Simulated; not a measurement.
# CuCl2Ca2O2Br, r2SCAN: a self-consistent calculation at fixed positions

Program: an electronic-structure code (development build), plane waves with its own PAW datasets. The cell is a crystal's, with a point defect. It was generated, and needn't be a real material.

## Input

Lengths are in Å, energies in eV and positions fractional. Keys for the starting density, mixing and convergence are left out.

```yaml
crystal:
  lattice:
    - [-0.003926, 4.087482, 0.000758]
    - [4.071615, -0.003926, 0.002454]
    - [2.029076, 2.040306, -7.942594]
  atoms:
    - { symbol: Cu, position: [0.502226, 0.49037, 0.99618] }
    - { symbol: Cl, position: [0.303131, 0.302505, 0.361179] }
    - { symbol: Cl, position: [0.689593, 0.666174, 0.647146] }
    - { symbol: Ca, position: [0.105753, 0.12121, 0.783252] }
    - { symbol: Ca, position: [0.8909, 0.901355, 0.221027] }
    - { symbol: O, position: [0.544834, 0.975178, 0.021037] }
    - { symbol: O, position: [0.973544, 0.547887, 0.998519] }
    - { symbol: Br, position: [0.31675, 0.769011, 0.483324] }
kpoints:
  mp_grid: { grid: [5, 5, 3], shift: [0.0, 0.0, 0.5] }
magnetization:
  spin_polarized: false
scf:
  occupations: { method: fermi_dirac }
  lower_state_search: "off"
hamiltonian:
  pseudopotentials: { kind: paw }
  xc: r2scan
basis:
  ecutwfc: 500
```

## Result

- Free energy: -16373.6166 eV per cell, -2046.7021 eV per atom (its zero depends on the PAW datasets)
- Energy extrapolated to zero smearing: -16373.5570 eV per cell
- Valence electrons: 72
- k-points at the start of the run: 38
- Spin: not polarised

Electrons near each atom are the smooth valence density's integral over a sphere (radii in Å: Cu 1.40, Cl 1.28, Ca 1.40, O 0.95, Br 1.40). The spheres may overlap, only waves up to 11 Å⁻¹ are summed, and the values aren't ionic charges.

| Atom | Electrons |
|---|---|
| Cu 1 | 18.66 |
| Cl 2 | 6.49 |
| Cl 3 | 6.44 |
| Ca 4 | 8.31 |
| Ca 5 | 8.40 |
| O 6 | 5.61 |
| O 7 | 5.61 |
| Br 8 | 6.73 |

Long-wave Fourier components of the smooth valence density, as its integral over the cell times exp(-iG·r), in electrons:

| h k l | d, Å | Re | Im |
|---|---|---|---|
| 0 0 1 | 7.944 | 19.3 | -0.78 |
| 0 0 2 | 3.972 | 15.7 | 0.81 |
| 1 0 0 | 3.959 | -10.3 | -1.22 |
| 1 0 1 | 3.958 | -8.91 | 6.81 |
| 0 1 0 | 3.945 | -8.83 | 4.55 |
| 0 1 1 | 3.943 | -9.58 | -5.26 |
| 1 0 -1 | 3.236 | -11.4 | 5.01 |
| 1 0 2 | 3.235 | -13.0 | -0.49 |
| 0 1 -1 | 3.230 | -13.8 | 0.40 |
| 0 1 2 | 3.226 | -12.9 | 3.25 |
| 1 -1 0 | 2.887 | 21.1 | 0.01 |
| 1 1 1 | 2.882 | 20.6 | 3.69 |
| 1 -1 1 | 2.714 | 7.32 | -0.36 |
| 1 -1 -1 | 2.713 | 6.14 | -2.49 |

This state isn't known to be the ground state.
